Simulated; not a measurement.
# Ni2VGaPd2Be4, PBE: a self-consistent calculation at fixed positions

Program: an electronic-structure code (development build), plane waves with its own PAW datasets. The cell is a stack of two films. It was generated, and needn't be a real material.

## Input

Lengths are in Å, energies in eV and positions fractional. Keys for the starting density, mixing and convergence are left out.

```yaml
crystal:
  lattice:
    - [3.915236, -0.020927, -0.015472]
    - [-1.975741, 3.432271, 0.002583]
    - [-0.040354, -0.015519, 10.14245]
  atoms:
    - { symbol: Ni, position: [0.241157, 0.71494, 0.323321] }
    - { symbol: Ni, position: [0.933516, 0.057746, 0.136055] }
    - { symbol: V, position: [0.232002, 0.715107, 0.05226] }
    - { symbol: Ga, position: [0.563462, 0.376336, 0.227335] }
    - { symbol: Pd, position: [0.809119, 0.77832, 0.54867] }
    - { symbol: Pd, position: [0.161804, 0.416577, 0.805588] }
    - { symbol: Be, position: [0.176808, 0.462595, 0.618982] }
    - { symbol: Be, position: [0.48451, 0.115144, 0.890071] }
    - { symbol: Be, position: [0.481832, 0.056816, 0.47274] }
    - { symbol: Be, position: [0.823787, 0.79793, 0.736575] }
kpoints:
  mp_grid: { grid: [5, 5, 2], shift: [0.5, 0.5, 0.5] }
magnetization:
  spin_polarized: false
scf:
  occupations: { method: fermi_dirac, width: 0.012 }
  lower_state_search: "off"
hamiltonian:
  pseudopotentials: { kind: paw }
  xc: pbe
basis:
  ecutwfc: 420
```

## Result

- Free energy: -32688.8412 eV per cell, -3268.8841 eV per atom (its zero depends on the PAW datasets)
- Energy extrapolated to zero smearing: -32688.8402 eV per cell
- Valence electrons: 106
- k-points at the start of the run: 25
- Spin: not polarised

Electrons near each atom are the smooth valence density's integral over a sphere (radii in Å: Ni 1.38, V 1.40, Ga 1.40, Pd 1.40, Be 1.31). The spheres may overlap, only waves up to 11 Å⁻¹ are summed, and the values aren't ionic charges.

| Atom | Electrons |
|---|---|
| Ni 1 | 17.65 |
| Ni 2 | 17.84 |
| V 3 | 12.18 |
| Ga 4 | 12.31 |
| Pd 5 | 17.62 |
| Pd 6 | 17.65 |
| Be 7 | 2.69 |
| Be 8 | 1.92 |
| Be 9 | 2.23 |
| Be 10 | 2.68 |

Long-wave Fourier components of the smooth valence density, as its integral over the cell times exp(-iG·r), in electrons:

| h k l | d, Å | Re | Im |
|---|---|---|---|
| 0 0 1 | 10.142 | 4.81 | -20.0 |
| 0 0 2 | 5.071 | -13.1 | -11.7 |
| 0 1 0 | 3.422 | -6.43 | 17.0 |
| 1 -1 0 | 3.414 | 2.32 | 14.6 |
| 1 0 0 | 3.383 | 16.5 | -12.9 |
| 0 0 3 | 3.381 | -15.8 | -0.02 |
| 0 1 -1 | 3.245 | -4.83 | -6.68 |
| 1 -1 -1 | 3.241 | 3.42 | 3.14 |
| 0 1 1 | 3.239 | 8.39 | -25.3 |
| 1 -1 1 | 3.230 | -16.0 | 18.8 |
| 1 0 -1 | 3.217 | 6.93 | -17.2 |
| 1 0 1 | 3.201 | 4.35 | -6.25 |
| 0 1 -2 | 2.841 | 15.8 | 35.5 |
| 1 -1 -2 | 2.839 | 7.10 | 18.2 |

This state isn't known to be the ground state.
